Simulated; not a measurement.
# Fe2CrV, PBE: a self-consistent calculation at fixed positions

Program: an electronic-structure code (development build), plane waves with its own PAW datasets. The cell is a known structure type with other elements put in, at an estimated volume, with no exact symmetry. It was generated, and needn't be a real material.

## Input

Lengths are in Å, energies in eV and positions fractional. Keys for the starting density, mixing and convergence are left out.

```yaml
crystal:
  lattice:
    - [-0.073695, 2.806653, 2.788715]
    - [2.798486, -0.079127, 2.794147]
    - [2.792917, 2.806516, -0.073558]
  atoms:
    - { symbol: Fe, position: [0.24838, 0.253035, 0.258288], spin: 3.54, spin_axis: [-0.07269, 0.92535, -0.37208] }
    - { symbol: Fe, position: [0.741771, 0.7534, 0.741893], spin: 3.54, spin_axis: [-0.7774, -0.28628, -0.56009] }
    - { symbol: Cr, position: [0.995061, 0.007655, 0.008464], spin: 2.65, spin_axis: [0.07269, -0.92535, 0.37208] }
    - { symbol: V, position: [0.499271, 0.487009, 0.496431] }
kpoints:
  mp_grid: { grid: [6, 5, 6], shift: [0.5, 0.5, 0.0] }
magnetization:
  noncollinear: true
  spin_orbit: false
scf:
  occupations: { method: gaussian, width: 0.2067 }
hamiltonian:
  pseudopotentials: { kind: paw }
  xc: pbe
basis:
  ecutwfc: 420
```

## Result

The moments were held by a constraint that the input above leaves out: spin_locking {"lock_directions": true}.

- Free energy: -15250.8663 eV per cell, -3812.7166 eV per atom (its zero depends on the PAW datasets)
- Energy extrapolated to zero smearing: -15250.7938 eV per cell
- Valence electrons: 59
- k-points at the start of the run: 90
- Spin: spinor wavefunctions
- Total spin moment of the cell: about (-0.9, 0.7, -1.0) μB

Electrons near each atom are the smooth valence density's integral over a sphere (radii in Å: Fe 1.40, Cr 1.40, V 1.40). The spheres may overlap, only waves up to 11 Å⁻¹ are summed, and the values aren't ionic charges. The spin moments are the program's own, under a smooth weight round each atom that overlaps its neighbours', so an atom can show some of a neighbour's spin and they needn't add up to the total.

| Atom | Electrons | Spin moment (x, y, z), μB |
|---|---|---|
| Fe 1 | 16.28 | -0.07, 1.06, -0.42 |
| Fe 2 | 16.26 | -0.94, -0.36, -0.68 |
| Cr 3 | 13.91 | 0.00, 0.00, 0.00 |
| V 4 | 12.74 | 0.07, -0.05, 0.08 |

Long-wave Fourier components of the smooth valence density, as its integral over the cell times exp(-iG·r), in electrons:

| h k l | d, Å | Re | Im |
|---|---|---|---|
| 0 1 0 | 3.308 | 1.10 | -1.22 |
| 1 0 0 | 3.300 | 0.55 | 0.26 |
| 0 0 1 | 3.300 | -0.21 | -0.74 |
| 1 1 1 | 3.187 | 2.78 | -1.63 |
| 1 0 1 | 2.845 | -5.08 | -0.66 |
| 0 1 1 | 2.831 | -5.20 | 0.38 |
| 1 1 0 | 2.827 | -5.16 | 0.30 |
| 1 -1 0 | 2.036 | 29.3 | 0.95 |
| 0 1 -1 | 2.034 | 29.3 | 0.04 |
| 1 0 -1 | 2.026 | 29.2 | 0.99 |
| 1 1 2 | 1.979 | 28.3 | 0.09 |
| 2 1 1 | 1.977 | 28.4 | 1.05 |
| 1 2 1 | 1.976 | 28.3 | 0.12 |
| 1 -1 1 | 1.737 | -0.25 | 0.34 |
